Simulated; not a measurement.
# YAu3, r2SCAN with spin-orbit coupling: a self-consistent calculation at fixed positions

Program: an electronic-structure code (development build), plane waves with its own PAW datasets. The cell is a known structure type with other elements put in, then strained and with its atoms displaced. It was generated, and needn't be a real material.

## Input

Lengths are in Å, energies in eV and positions fractional. Keys for the starting density, mixing and convergence are left out.

```yaml
crystal:
  lattice:
    - [4.386534, 0.038123, -0.001498]
    - [0.038123, 4.361309, 0.028709]
    - [-0.001498, 0.028709, 4.400805]
  atoms:
    - { symbol: "Y", position: [0.98884, 0.004598, 0.003206] }
    - { symbol: Au, position: [0.003895, 0.519102, 0.506861] }
    - { symbol: Au, position: [0.493819, 0.003835, 0.497465] }
    - { symbol: Au, position: [0.498515, 0.506707, 0.015129] }
kpoints:
  mp_grid: { grid: [4, 4, 4], shift: [0.5, 0.0, 0.5] }
magnetization:
  noncollinear: true
  spin_orbit: true
scf:
  occupations: { method: fermi_dirac }
hamiltonian:
  pseudopotentials: { kind: paw_fr }
  xc: r2scan
basis:
  ecutwfc: 500
```

## Result

- Free energy: -43272.8537 eV per cell, -10818.2134 eV per atom (its zero depends on the PAW datasets)
- Energy extrapolated to zero smearing: -43272.8113 eV per cell
- Valence electrons: 68
- k-points at the start of the run: 32
- Spin: spinor wavefunctions, with every site's spin moment under 0.01 μB

Electrons near each atom are the smooth valence density's integral over a sphere (radii in Å: Y 1.40, Au 1.40). The spheres may overlap, only waves up to 11 Å⁻¹ are summed, and the values aren't ionic charges.

| Atom | Electrons |
|---|---|
| Y 1 | 8.75 |
| Au 2 | 17.82 |
| Au 3 | 17.82 |
| Au 4 | 17.82 |

Long-wave Fourier components of the smooth valence density, as its integral over the cell times exp(-iG·r), in electrons:

| h k l | d, Å | Re | Im |
|---|---|---|---|
| 0 0 1 | 4.401 | -7.81 | -1.16 |
| 1 0 0 | 4.386 | -7.76 | -0.57 |
| 0 1 0 | 4.361 | -7.60 | 1.86 |
| 1 1 0 | 3.120 | -6.61 | 1.40 |
| 0 1 1 | 3.118 | -6.77 | -0.49 |
| 1 0 -1 | 3.108 | -6.68 | -0.72 |
| 1 0 1 | 3.105 | -6.67 | 2.78 |
| 0 1 -1 | 3.077 | -6.67 | -1.11 |
| 1 -1 0 | 3.066 | -6.60 | -0.78 |
| 1 1 1 | 2.556 | 33.8 | -2.72 |
| 1 1 -1 | 2.534 | 33.6 | -0.15 |
| 1 -1 -1 | 2.527 | 33.4 | 3.75 |
| 1 -1 1 | 2.504 | 33.1 | 1.19 |
| 0 0 2 | 2.200 | 27.8 | -2.12 |

This state isn't known to be the ground state.
